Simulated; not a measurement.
# PbTiO3, a composed functional: a self-consistent calculation at fixed positions

Program: an electronic-structure code (development build), plane waves with its own PAW datasets. The cell is strained, with displaced atoms. It was generated, and needn't be a real material.

## Input

Lengths are in Å, energies in eV and positions fractional. Keys for the starting density, mixing and convergence are left out.

```yaml
crystal:
  lattice:
    - [4.003667, -0.024576, 0.072298]
    - [-0.024576, 4.190207, 0.006899]
    - [0.072298, 0.006899, 3.910912]
  atoms:
    - { symbol: Pb, position: [0.009296, 0.00142, 0.019717], spin: 0.0 }
    - { symbol: Ti, position: [0.459412, 0.518018, 0.497216], spin: 1.0 }
    - { symbol: O, position: [0.547002, 0.491114, 0.004375], spin: 0.0 }
    - { symbol: O, position: [0.510017, 0.995348, 0.537718], spin: 0.0 }
    - { symbol: O, position: [0.010568, 0.456535, 0.487812], spin: 0.0 }
kpoints:
  mp_grid: { grid: [3, 3, 3], shift: [0, 0, 0] }
magnetization:
  spin_polarized: true
scf:
  occupations: { method: fermi_dirac, width: 0.0231 }
hamiltonian:
  pseudopotentials: { kind: paw }
  xc: { preset: r2scan0, exx: 0.373 }
basis:
  ecutwfc: 500
```

## Result

The hybrid ran on the mesh above. Its free energy and density were then corrected to a 5×4×5 mesh, by adding the change that an r2SCAN run showed between the two meshes.

- Free energy: -16127.2861 eV per cell, -3225.4572 eV per atom (its zero depends on the PAW datasets)
- Valence electrons: 44
- k-points at the start of the run: 14
- Spin: collinear, with every site's spin moment under 0.01 μB

Electrons near each atom are the smooth valence density's integral over a sphere (radii in Å: Pb 1.40, Ti 1.40, O 0.95). The spheres may overlap, only waves up to 11 Å⁻¹ are summed, and the values aren't ionic charges.

| Atom | Electrons |
|---|---|
| Pb 1 | 11.69 |
| Ti 2 | 11.52 |
| O 3 | 5.75 |
| O 4 | 5.69 |
| O 5 | 5.76 |

Long-wave Fourier components of the smooth valence density, as the integral over the cell of the density times exp(-iG·r), in electrons:

| h k l | d, Å | Re | Im |
|---|---|---|---|
| 0 1 0 | 4.190 | -4.05 | -0.65 |
| 1 0 0 | 4.001 | -3.86 | -1.21 |
| 0 0 1 | 3.909 | -4.18 | -0.62 |
| 1 -1 0 | 2.911 | 9.14 | 2.50 |
| 1 1 0 | 2.877 | 9.35 | -1.31 |
| 0 1 1 | 2.864 | 9.15 | 0.73 |
| 0 1 -1 | 2.853 | 9.37 | -0.75 |
| 1 0 1 | 2.849 | 9.02 | 0.63 |
| 1 0 -1 | 2.746 | 8.96 | 4.50 |
| 1 -1 1 | 2.362 | 10.9 | -6.76 |
| 1 1 1 | 2.349 | 10.7 | -2.92 |
| 1 -1 -1 | 2.309 | 10.6 | -3.67 |
| 1 1 -1 | 2.285 | 10.5 | 0.05 |
| 0 2 0 | 2.095 | 18.8 | 1.07 |

This state isn't known to be the ground state. A hybrid can settle in a wrong state on a partly filled d or f shell, so these values are doubtful.
